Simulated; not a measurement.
# Cd4Tl4Sn4, PBE with spin-orbit coupling: a self-consistent calculation at fixed positions

Program: an electronic-structure code (development build), plane waves with its own PAW datasets. The cell is a known structure type with other elements put in, at an estimated volume. It was generated, and needn't be a real material.

## Input

Lengths are in Å, energies in eV and positions fractional. Keys for the starting density, mixing and convergence are left out.

```yaml
crystal:
  lattice:
    - [8.196582, 0.0, 0.0]
    - [0.0, 4.896699, 0.0]
    - [0.0, 0.0, 8.534389]
  atoms:
    - { symbol: Cd, position: [0.8427, 0.75, 0.4136] }
    - { symbol: Cd, position: [0.6573, 0.25, 0.9136] }
    - { symbol: Cd, position: [0.3427, 0.75, 0.0864] }
    - { symbol: Cd, position: [0.1573, 0.25, 0.5864] }
    - { symbol: Tl, position: [0.4952, 0.75, 0.6724] }
    - { symbol: Tl, position: [0.0048, 0.25, 0.1724] }
    - { symbol: Tl, position: [0.9952, 0.75, 0.8276] }
    - { symbol: Tl, position: [0.5048, 0.25, 0.3276] }
    - { symbol: Sn, position: [0.6963, 0.75, 0.0987] }
    - { symbol: Sn, position: [0.8037, 0.25, 0.5987] }
    - { symbol: Sn, position: [0.1963, 0.75, 0.4013] }
    - { symbol: Sn, position: [0.3037, 0.25, 0.9013] }
kpoints:
  mp_grid: { grid: [3, 4, 2], shift: [0.0, 0.5, 0.5] }
magnetization:
  noncollinear: true
  spin_orbit: true
scf:
  occupations: { method: fermi_dirac }
hamiltonian:
  pseudopotentials: { kind: paw_fr }
  xc: pbe
basis:
  ecutwfc: 420
```

## Result

- Free energy: -103053.3635 eV per cell, -8587.7803 eV per atom (its zero depends on the PAW datasets)
- Energy extrapolated to zero smearing: -103053.2826 eV per cell
- Valence electrons: 188
- k-points at the start of the run: 4
- Spin: spinor wavefunctions, with every site's spin moment under 0.01 μB

Electrons near each atom are the smooth valence density's integral over a sphere (radii in Å: Cd 1.40, Tl 1.40, Sn 1.40). The spheres may overlap, only waves up to 11 Å⁻¹ are summed, and the values aren't ionic charges.

| Atom | Electrons |
|---|---|
| Cd 1 | 18.74 |
| Cd 2 | 18.74 |
| Cd 3 | 18.74 |
| Cd 4 | 18.74 |
| Tl 5 | 11.21 |
| Tl 6 | 11.21 |
| Tl 7 | 11.21 |
| Tl 8 | 11.21 |
| Sn 9 | 12.19 |
| Sn 10 | 12.19 |
| Sn 11 | 12.19 |
| Sn 12 | 12.19 |

Long-wave Fourier components of the smooth valence density, as its integral over the cell times exp(-iG·r), in electrons:

| h k l | d, Å | Re | Im |
|---|---|---|---|
| 1 0 1 | 5.912 | -26.1 | 0.00 |
| 1 0 -1 | 5.912 | -26.1 | 0.00 |
| 0 0 2 | 4.267 | 22.8 | 0.00 |
| 0 1 1 | 4.247 | 24.8 | 0.00 |
| 0 1 -1 | 4.247 | -24.8 | 0.00 |
| 2 0 0 | 4.098 | -20.8 | 0.00 |
| 1 0 2 | 3.785 | -11.7 | 0.00 |
| 1 0 -2 | 3.785 | 11.7 | 0.00 |
| 1 1 1 | 3.771 | 13.7 | 0.00 |
| 1 1 -1 | 3.771 | 13.7 | 0.00 |
| 1 -1 1 | 3.771 | -13.7 | 0.00 |
| 1 -1 -1 | 3.771 | -13.7 | 0.00 |
| 2 0 1 | 3.694 | 13.2 | 0.00 |
| 2 0 -1 | 3.694 | -13.2 | 0.00 |

This state isn't known to be the ground state.
